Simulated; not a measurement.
# SrBr, PBE: a self-consistent calculation at fixed positions

Program: an electronic-structure code (development build), plane waves with its own PAW datasets. The cell is a known structure type with other elements put in, at an estimated volume. It was generated, and needn't be a real material.

## Input

Lengths are in Å, energies in eV and positions fractional. Keys for the starting density, mixing and convergence are left out.

```yaml
crystal:
  lattice:
    - [0.0, 2.966569, 2.966569]
    - [2.966569, 0.0, 2.966569]
    - [2.966569, 2.966569, 0.0]
  atoms:
    - { symbol: Sr, position: [0.0, 0.0, 0.0] }
    - { symbol: Br, position: [0.5, 0.5, 0.5] }
kpoints:
  mp_grid: { grid: [5, 5, 5], shift: [0.0, 0.0, 0.0] }
magnetization:
  spin_polarized: false
scf:
  occupations: { method: fermi_dirac }
  lower_state_search: "off"
hamiltonian:
  pseudopotentials: { kind: paw }
  xc: pbe
basis:
  ecutwfc: 420
```

## Result

- Free energy: -6329.8014 eV per cell, -3164.9007 eV per atom (its zero depends on the PAW datasets)
- Energy extrapolated to zero smearing: -6329.7807 eV per cell
- Valence electrons: 17
- k-points at the start of the run: 10
- Spin: not polarised

Electrons near each atom are the smooth valence density's integral over a sphere (radii in Å: Sr 1.40, Br 1.40). The spheres may overlap, only waves up to 11 Å⁻¹ are summed, and the values aren't ionic charges.

| Atom | Electrons |
|---|---|
| Sr 1 | 8.20 |
| Br 2 | 6.24 |

Long-wave Fourier components of the smooth valence density, as its integral over the cell times exp(-iG·r), in electrons:

| h k l | d, Å | Re | Im |
|---|---|---|---|
| 1 1 1 | 3.425 | 1.83 | 0.00 |
| 0 0 1 | 3.425 | 1.83 | 0.00 |
| 0 1 0 | 3.425 | 1.83 | 0.00 |
| 1 0 0 | 3.425 | 1.83 | 0.00 |
| 0 1 1 | 2.967 | 7.34 | 0.00 |
| 1 0 1 | 2.967 | 7.34 | 0.00 |
| 1 1 0 | 2.967 | 7.34 | 0.00 |
| 1 1 2 | 2.098 | 3.58 | 0.00 |
| 1 -1 0 | 2.098 | 3.58 | 0.00 |
| 0 1 -1 | 2.098 | 3.58 | 0.00 |
| 1 0 -1 | 2.098 | 3.58 | 0.00 |
| 1 2 1 | 2.098 | 3.58 | 0.00 |
| 2 1 1 | 2.098 | 3.58 | 0.00 |
| 0 2 1 | 1.789 | 1.36 | 0.00 |

This state isn't known to be the ground state.
